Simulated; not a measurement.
# Cd2Ge2Li4S8, a composed functional: a self-consistent calculation at fixed positions

Program: an electronic-structure code (development build), plane waves with its own PAW datasets. The cell is disordered. It was generated, and needn't be a real material.

## Input

Lengths are in Å, energies in eV and positions fractional. Keys for the starting density, mixing and convergence are left out.

```yaml
crystal:
  lattice:
    - [7.044113, 1.612727, 0.057737]
    - [-0.750602, 7.325885, 1.080939]
    - [0.20038, -0.463711, 6.579455]
  atoms:
    - { symbol: Cd, position: [0.935786, 0.288538, 0.958196] }
    - { symbol: Cd, position: [0.929231, 0.719873, 0.893292] }
    - { symbol: Ge, position: [0.658903, 0.018951, 0.056755] }
    - { symbol: Ge, position: [0.733301, 0.379488, 0.567633] }
    - { symbol: Li, position: [0.555863, 0.067593, 0.479203] }
    - { symbol: Li, position: [0.230153, 0.88793, 0.631943] }
    - { symbol: Li, position: [0.579332, 0.44936, 0.162912] }
    - { symbol: Li, position: [0.318365, 0.30979, 0.737607] }
    - { symbol: S, position: [0.744219, 0.728601, 0.420797] }
    - { symbol: S, position: [0.192069, 0.488011, 0.156633] }
    - { symbol: S, position: [0.099501, 0.181968, 0.357877] }
    - { symbol: S, position: [0.41169, 0.78358, 0.275681] }
    - { symbol: S, position: [0.045903, 0.850478, 0.270682] }
    - { symbol: S, position: [0.55512, 0.668653, 0.768938] }
    - { symbol: S, position: [0.064792, 0.554258, 0.522783] }
    - { symbol: S, position: [0.256857, 0.022526, 0.011023] }
kpoints:
  mp_grid: { grid: [3, 3, 3], shift: [0.5, 0.0, 0.5] }
magnetization:
  spin_polarized: false
scf:
  occupations: { method: fermi_dirac, width: 0.0466 }
  lower_state_search: "off"
hamiltonian:
  pseudopotentials: { kind: paw }
  xc: { exchange: slater, correlation: pbe }
basis:
  ecutwfc: 420
```

## Result

- Free energy: -32102.8137 eV per cell, -2006.4259 eV per atom (its zero depends on the PAW datasets)
- Energy extrapolated to zero smearing: -32102.7756 eV per cell
- Valence electrons: 128
- k-points at the start of the run: 14
- Spin: not polarised

Electrons near each atom are the smooth valence density's integral over a sphere (radii in Å: Cd 1.40, Ge 1.40, Li 1.40, S 1.32). The spheres may overlap, only waves up to 11 Å⁻¹ are summed, and the values aren't ionic charges.

| Atom | Electrons |
|---|---|
| Cd 1 | 18.61 |
| Cd 2 | 18.55 |
| Ge 3 | 12.41 |
| Ge 4 | 12.45 |
| Li 5 | 2.40 |
| Li 6 | 2.50 |
| Li 7 | 2.42 |
| Li 8 | 2.39 |
| S 9 | 5.02 |
| S 10 | 4.97 |
| S 11 | 4.93 |
| S 12 | 5.01 |
| S 13 | 5.00 |
| S 14 | 4.96 |
| S 15 | 5.00 |
| S 16 | 5.01 |

Long-wave Fourier components of the smooth valence density, as the integral over the cell of the density times exp(-iG·r), in electrons:

| h k l | d, Å | Re | Im |
|---|---|---|---|
| 0 1 0 | 7.369 | -5.45 | 2.10 |
| 1 0 0 | 7.171 | 25.8 | 23.5 |
| 0 0 1 | 6.581 | 23.5 | 3.65 |
| 1 1 0 | 5.482 | -8.49 | -7.66 |
| 0 1 1 | 5.090 | 12.2 | -14.1 |
| 1 0 1 | 4.881 | 6.01 | 14.4 |
| 1 -1 0 | 4.854 | -15.5 | -2.98 |
| 1 0 -1 | 4.817 | 28.2 | -2.83 |
| 0 1 -1 | 4.745 | 13.2 | 11.2 |
| 1 1 1 | 4.348 | -7.57 | 6.42 |
| 1 1 -1 | 4.088 | -14.8 | 10.5 |
| 1 -1 -1 | 3.978 | -17.7 | 13.9 |
| 1 -1 1 | 3.838 | 9.06 | 14.1 |
| 0 2 0 | 3.684 | -16.8 | 8.17 |

This state isn't known to be the ground state.
